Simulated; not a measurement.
# Cd2In4Se8, r2SCAN: a self-consistent calculation at fixed positions

Program: an electronic-structure code (development build), plane waves with its own PAW datasets. The cell is a known structure type with other elements put in, at an estimated volume. It was generated, and needn't be a real material.

## Input

Lengths are in Å, energies in eV and positions fractional. Keys for the starting density, mixing and convergence are left out.

```yaml
crystal:
  lattice:
    - [0.0, 5.604635, 5.604635]
    - [5.604635, 0.0, 5.604635]
    - [5.604635, 5.604635, 0.0]
  atoms:
    - { symbol: Cd, position: [0.0, 0.0, 0.0] }
    - { symbol: Cd, position: [0.25, 0.25, 0.25] }
    - { symbol: In, position: [0.625, 0.625, 0.625] }
    - { symbol: In, position: [0.125, 0.625, 0.625] }
    - { symbol: In, position: [0.625, 0.625, 0.125] }
    - { symbol: In, position: [0.625, 0.125, 0.625] }
    - { symbol: Se, position: [0.386, 0.386, 0.386] }
    - { symbol: Se, position: [0.408, 0.864, 0.864] }
    - { symbol: Se, position: [0.386, 0.386, 0.842] }
    - { symbol: Se, position: [0.864, 0.408, 0.864] }
    - { symbol: Se, position: [0.842, 0.386, 0.386] }
    - { symbol: Se, position: [0.864, 0.864, 0.864] }
    - { symbol: Se, position: [0.386, 0.842, 0.386] }
    - { symbol: Se, position: [0.864, 0.864, 0.408] }
kpoints:
  mp_grid: { grid: [3, 3, 3], shift: [0.0, 0.0, 0.0] }
magnetization:
  spin_polarized: false
scf:
  occupations: { method: fermi_dirac, width: 0.1386 }
  lower_state_search: "off"
hamiltonian:
  pseudopotentials: { kind: paw }
  xc: r2scan
basis:
  ecutwfc: 500
```

## Result

- Free energy: -82818.2598 eV per cell, -5915.5900 eV per atom (its zero depends on the PAW datasets)
- Energy extrapolated to zero smearing: -82818.2548 eV per cell
- Valence electrons: 220
- k-points at the start of the run: 4
- Spin: not polarised

Electrons near each atom are the smooth valence density's integral over a sphere (radii in Å: Cd 1.40, In 1.40, Se 1.40). The spheres may overlap, only waves up to 11 Å⁻¹ are summed, and the values aren't ionic charges.

| Atom | Electrons |
|---|---|
| Cd 1 | 18.73 |
| Cd 2 | 18.73 |
| In 3 | 11.46 |
| In 4 | 11.46 |
| In 5 | 11.46 |
| In 6 | 11.46 |
| Se 7 | 15.15 |
| Se 8 | 15.15 |
| Se 9 | 15.15 |
| Se 10 | 15.15 |
| Se 11 | 15.15 |
| Se 12 | 15.15 |
| Se 13 | 15.15 |
| Se 14 | 15.15 |

Long-wave Fourier components of the smooth valence density, as the integral over the cell of the density times exp(-iG·r), in electrons:

| h k l | d, Å | Re | Im |
|---|---|---|---|
| 0 0 1 | 6.472 | -6.34 | 6.34 |
| 0 1 0 | 6.472 | -6.34 | 6.34 |
| 1 0 0 | 6.472 | -6.34 | 6.34 |
| 1 1 1 | 6.472 | -6.34 | -6.34 |
| 1 2 1 | 3.963 | 33.0 | 0.00 |
| 2 1 1 | 3.963 | 33.0 | 0.00 |
| 0 1 -1 | 3.963 | 33.0 | 0.00 |
| 1 0 -1 | 3.963 | 33.0 | 0.00 |
| 1 1 2 | 3.963 | 33.0 | 0.00 |
| 1 -1 0 | 3.963 | 33.0 | 0.00 |
| 0 1 2 | 3.380 | 23.8 | 23.8 |
| 0 2 1 | 3.380 | 23.8 | 23.8 |
| 1 0 2 | 3.380 | 23.8 | 23.8 |
| 1 1 -1 | 3.380 | 23.8 | -23.8 |

This state isn't known to be the ground state.
